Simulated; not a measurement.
# Cu2Zn2SnS3, PBE +U with spin-orbit coupling: a self-consistent calculation at fixed positions

Program: an electronic-structure code (development build), plane waves with its own PAW datasets. The cell is a crystal's, with a point defect. It was generated, and needn't be a real material.

## Input

Lengths are in Å, energies in eV and positions fractional. Keys for the starting density, mixing and convergence are left out.

```yaml
crystal:
  lattice:
    - [0.018237, 5.375436, 0.003715]
    - [5.557078, 0.018237, 0.013228]
    - [2.774452, 2.693128, -5.370937]
  atoms:
    - { symbol: Cu, position: [0.001804, 0.017498, 0.985669], spin: 1, spin_axis: [0.41923, 0.40694, -0.81157] }
    - { symbol: Cu, position: [0.747187, 0.272576, 0.488112], spin: 1, spin_axis: [0.41923, 0.40694, -0.81157] }
    - { symbol: Zn, position: [0.24557, 0.752969, 0.497764] }
    - { symbol: Sn, position: [0.496026, 0.498429, 0.996051] }
    - { symbol: S, position: [0.37683, 0.882785, 0.741878] }
    - { symbol: S, position: [0.117165, 0.114349, 0.255884] }
    - { symbol: Zn, position: [0.883733, 0.372471, 0.740793] }
    - { symbol: S, position: [0.633855, 0.629723, 0.252226] }
kpoints:
  mp_grid: { grid: [4, 4, 4], shift: [0.0, 0.0, 0.0] }
magnetization:
  noncollinear: true
  spin_orbit: true
scf:
  occupations: { method: fermi_dirac, width: 0.0142 }
hamiltonian:
  pseudopotentials: { kind: paw_fr }
  xc: pbe
  hubbard:
    projectors: all-electron-ortho-atomic
    sites: [{ species: Cu, l: d, u_eff: 4.72 }]
basis:
  ecutwfc: 420
```

## Result

- Free energy: -28621.3881 eV per cell, -3577.6735 eV per atom (its zero depends on the PAW datasets)
- Energy extrapolated to zero smearing: -28621.3879 eV per cell
- Valence electrons: 94
- k-points at the start of the run: 64
- Spin: spinor wavefunctions, with every site's spin moment under 0.01 μB

Electrons near each atom are the smooth valence density's integral over a sphere (radii in Å: Cu 1.40, Zn 1.40, Sn 1.40, S 1.32). The spheres may overlap, only waves up to 11 Å⁻¹ are summed, and the values aren't ionic charges.

| Atom | Electrons |
|---|---|
| Cu 1 | 18.63 |
| Cu 2 | 18.68 |
| Zn 3 | 11.45 |
| Sn 4 | 12.50 |
| S 5 | 5.43 |
| S 6 | 5.44 |
| Zn 7 | 11.53 |
| S 8 | 5.45 |

Eigenvalues of the Hubbard occupation matrices (spin and orbital together):

- Cu 1 3d: 0.98 0.98 0.98 0.98 0.99 0.99 0.99 0.99 0.99 0.99
- Cu 2 3d: 0.98 0.98 0.98 0.98 0.99 0.99 0.99 0.99 0.99 0.99

Long-wave Fourier components of the smooth valence density, as its integral over the cell times exp(-iG·r), in electrons:

| h k l | d, Å | Re | Im |
|---|---|---|---|
| 0 0 1 | 5.379 | -0.21 | 6.31 |
| 0 1 0 | 4.947 | 0.10 | -12.7 |
| 0 1 1 | 4.928 | 12.0 | 2.18 |
| 1 0 0 | 4.811 | 10.9 | 10.4 |
| 1 0 1 | 4.806 | 3.34 | -1.88 |
| 1 1 1 | 3.877 | 6.15 | 0.85 |
| 1 -1 0 | 3.851 | -5.36 | -0.90 |
| 1 1 0 | 3.151 | 46.2 | -20.5 |
| 1 1 2 | 3.139 | 46.1 | 19.5 |
| 1 -1 1 | 3.135 | 45.9 | -10.1 |
| 1 -1 -1 | 3.128 | 47.8 | 18.3 |
| 0 1 -1 | 3.020 | 4.83 | 7.52 |
| 0 1 2 | 3.007 | 9.73 | -1.11 |
| 1 0 -1 | 2.985 | 8.66 | -11.9 |

This state isn't known to be the ground state.
